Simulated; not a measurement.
# Ce3Tl, PBE: a self-consistent calculation at fixed positions

Program: an electronic-structure code (development build), plane waves with its own PAW datasets. The cell matches entry 1524611 of the Crystallography Open Database, at 1.028 times its volume per atom.

## Input

Lengths are in Å, energies in eV and positions fractional. Keys for the starting density, mixing and convergence are left out.

```yaml
crystal:
  lattice:
    - [5.057232, 0.0, 0.0]
    - [0.0, 5.057232, 0.0]
    - [0.0, 0.0, 5.057232]
  atoms:
    - { symbol: Ce, position: [0.0, 0.5, 0.5] }
    - { symbol: Ce, position: [0.5, 0.0, 0.5] }
    - { symbol: Ce, position: [0.5, 0.5, 0.0] }
    - { symbol: Tl, position: [0.0, 0.0, 0.0] }
kpoints:
  mp_grid: { grid: [4, 4, 4], shift: [0.5, 0.5, 0.5] }
magnetization:
  spin_polarized: false
scf:
  occupations: { method: fermi_dirac }
  lower_state_search: "off"
hamiltonian:
  pseudopotentials: { kind: paw }
  xc: pbe
basis:
  ecutwfc: 420
```

## Result

- Free energy: -31171.3397 eV per cell, -7792.8349 eV per atom (its zero depends on the PAW datasets)
- Energy extrapolated to zero smearing: -31170.9848 eV per cell
- Valence electrons: 49
- k-points at the start of the run: 4
- Spin: not polarised

Electrons near each atom are the smooth valence density's integral over a sphere (radii in Å: Ce 1.40, Tl 1.40). The spheres may overlap, only waves up to 11 Å⁻¹ are summed, and the values aren't ionic charges.

| Atom | Electrons |
|---|---|
| Ce 1 | 9.36 |
| Ce 2 | 9.36 |
| Ce 3 | 9.36 |
| Tl 4 | 11.34 |

Long-wave Fourier components of the smooth valence density, as its integral over the cell times exp(-iG·r), in electrons:

| h k l | d, Å | Re | Im |
|---|---|---|---|
| 0 0 1 | 5.057 | 1.95 | 0.00 |
| 0 1 0 | 5.057 | 1.95 | 0.00 |
| 1 0 0 | 5.057 | 1.95 | 0.00 |
| 0 1 1 | 3.576 | 2.38 | 0.00 |
| 0 1 -1 | 3.576 | 2.38 | 0.00 |
| 1 0 1 | 3.576 | 2.38 | 0.00 |
| 1 0 -1 | 3.576 | 2.38 | 0.00 |
| 1 1 0 | 3.576 | 2.38 | 0.00 |
| 1 -1 0 | 3.576 | 2.38 | 0.00 |
| 1 1 1 | 2.920 | 19.6 | 0.00 |
| 1 1 -1 | 2.920 | 19.6 | 0.00 |
| 1 -1 1 | 2.920 | 19.6 | 0.00 |
| 1 -1 -1 | 2.920 | 19.6 | 0.00 |
| 0 0 2 | 2.529 | 15.2 | 0.00 |

This state isn't known to be the ground state.
